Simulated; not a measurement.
# Pb4Se4PtSnHf, a composed functional: a self-consistent calculation at fixed positions

Program: an electronic-structure code (development build), plane waves with its own PAW datasets. The cell is a stack of two films. It was generated, and needn't be a real material.

## Input

Lengths are in Å, energies in eV and positions fractional. Keys for the starting density, mixing and convergence are left out.

```yaml
crystal:
  lattice:
    - [4.45686, 0.095047, -0.136828]
    - [2.146117, -3.910296, -0.031933]
    - [-0.566097, -0.174279, 18.998685]
  atoms:
    - { symbol: Pb, position: [0.921281, 0.748133, 0.050492] }
    - { symbol: Pb, position: [0.2398, 0.092818, 0.234618] }
    - { symbol: Pb, position: [0.565197, 0.436281, 0.421372] }
    - { symbol: Pb, position: [0.899059, 0.769128, 0.612975] }
    - { symbol: Se, position: [0.591783, 0.439351, 0.142215] }
    - { symbol: Se, position: [0.909765, 0.754247, 0.329529] }
    - { symbol: Se, position: [0.240984, 0.094897, 0.525572] }
    - { symbol: Se, position: [0.57947, 0.421302, 0.709513] }
    - { symbol: Pt, position: [0.691902, 0.865296, 0.936194] }
    - { symbol: Sn, position: [0.021999, 0.205239, 0.833033] }
    - { symbol: Hf, position: [0.353065, 0.531862, 0.884105] }
kpoints:
  mp_grid: { grid: [5, 5, 1], shift: [0.5, 0.5, 0.5] }
magnetization:
  spin_polarized: false
scf:
  occupations: { method: fermi_dirac, width: 0.0332 }
  lower_state_search: "off"
hamiltonian:
  pseudopotentials: { kind: paw }
  xc: { exchange: pbe, correlation: pbe }
basis:
  ecutwfc: 420
```

## Result

- Free energy: -103772.4930 eV per cell, -9433.8630 eV per atom (its zero depends on the PAW datasets)
- Energy extrapolated to zero smearing: -103772.4867 eV per cell
- Valence electrons: 178
- k-points at the start of the run: 13
- Spin: not polarised

Electrons near each atom are the smooth valence density's integral over a sphere (radii in Å: Pb 1.40, Se 1.40, Pt 1.40, Sn 1.40, Hf 1.40). The spheres may overlap, only waves up to 11 Å⁻¹ are summed, and the values aren't ionic charges.

| Atom | Electrons |
|---|---|
| Pb 1 | 12.16 |
| Pb 2 | 11.83 |
| Pb 3 | 11.80 |
| Pb 4 | 11.83 |
| Se 5 | 14.89 |
| Se 6 | 14.91 |
| Se 7 | 14.90 |
| Se 8 | 14.83 |
| Pt 9 | 17.21 |
| Sn 10 | 12.38 |
| Hf 11 | 23.99 |

Long-wave Fourier components of the smooth valence density, as its integral over the cell times exp(-iG·r), in electrons:

| h k l | d, Å | Re | Im |
|---|---|---|---|
| 0 0 1 | 18.970 | 17.0 | 12.1 |
| 0 0 2 | 9.485 | 4.45 | 21.6 |
| 0 0 3 | 6.324 | -12.4 | 24.6 |
| 0 0 4 | 4.743 | -28.1 | 7.24 |
| 0 1 0 | 3.955 | -19.9 | 9.22 |
| 1 0 0 | 3.947 | -9.48 | 6.57 |
| 1 0 -1 | 3.913 | -13.2 | 14.0 |
| 0 1 1 | 3.884 | -6.74 | 1.13 |
| 0 1 -1 | 3.859 | -18.9 | 21.6 |
| 1 0 1 | 3.818 | -3.61 | -0.66 |
| 1 1 0 | 3.810 | 11.3 | 13.5 |
| 0 0 5 | 3.794 | -29.4 | 2.17 |
| 1 1 -1 | 3.767 | 8.59 | 2.05 |
| 1 0 -2 | 3.726 | -11.3 | 2.11 |

This state isn't known to be the ground state.
